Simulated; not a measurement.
# P4Sc4, PBE: a self-consistent calculation at fixed positions

Program: an electronic-structure code (development build), plane waves with its own PAW datasets. The cell is a slab in vacuum. It was generated, and needn't be a real material.

## Input

Lengths are in Å, energies in eV and positions fractional. Keys for the starting density, mixing and convergence are left out.

```yaml
crystal:
  lattice:
    - [4.007752, 0.0, 0.0]
    - [1.994477, 3.23501, 0.0]
    - [0.0, 0.0, 22.376572]
  atoms:
    - { symbol: P, position: [0.583775, 0.608788, 0.036601] }
    - { symbol: P, position: [0.914298, 0.895022, 0.171491] }
    - { symbol: P, position: [0.263527, 0.207387, 0.310476] }
    - { symbol: P, position: [0.578798, 0.556496, 0.447214] }
    - { symbol: Sc, position: [0.252838, 0.233534, 0.104219] }
    - { symbol: Sc, position: [0.584873, 0.570423, 0.242117] }
    - { symbol: Sc, position: [0.932723, 0.867449, 0.380299] }
    - { symbol: Sc, position: [0.261113, 0.196642, 0.519539] }
kpoints:
  mp_grid: { grid: [5, 6, 1], shift: [0.0, 0.5, 0.0] }
magnetization:
  spin_polarized: false
scf:
  occupations: { method: fermi_dirac }
  lower_state_search: "off"
hamiltonian:
  pseudopotentials: { kind: paw }
  xc: pbe
basis:
  ecutwfc: 420
```

## Result

- Free energy: -11573.1288 eV per cell, -1446.6411 eV per atom (its zero depends on the PAW datasets)
- Energy extrapolated to zero smearing: -11573.0028 eV per cell
- Valence electrons: 64
- k-points at the start of the run: 15
- Spin: not polarised

Electrons near each atom are the smooth valence density's integral over a sphere (radii in Å: P 1.39, Sc 1.40). The spheres may overlap, only waves up to 11 Å⁻¹ are summed, and the values aren't ionic charges.

| Atom | Electrons |
|---|---|
| P 1 | 4.16 |
| P 2 | 4.56 |
| P 3 | 4.59 |
| P 4 | 4.57 |
| Sc 5 | 9.57 |
| Sc 6 | 9.50 |
| Sc 7 | 9.52 |
| Sc 8 | 9.32 |

Long-wave Fourier components of the smooth valence density, as the integral over the cell of the density times exp(-iG·r), in electrons:

| h k l | d, Å | Re | Im |
|---|---|---|---|
| 0 0 1 | 22.377 | -8.85 | -35.2 |
| 0 0 2 | 11.188 | 5.02 | -3.01 |
| 0 0 3 | 7.459 | -7.53 | -7.62 |
| 0 0 4 | 5.594 | 1.97 | -5.24 |
| 0 0 5 | 4.475 | -5.77 | -0.03 |
| 0 0 6 | 3.729 | -4.40 | -7.56 |
| 1 0 0 | 3.412 | -2.42 | -6.30 |
| 1 1 0 | 3.403 | -6.60 | -3.62 |
| 1 0 1 | 3.373 | -1.91 | 2.01 |
| 1 0 -1 | 3.373 | -4.94 | -0.40 |
| 1 1 1 | 3.364 | -0.72 | -4.14 |
| 1 1 -1 | 3.364 | 1.15 | -1.79 |
| 1 0 2 | 3.263 | -6.46 | -3.82 |
| 1 0 -2 | 3.263 | 9.87 | -13.6 |

This state isn't known to be the ground state.
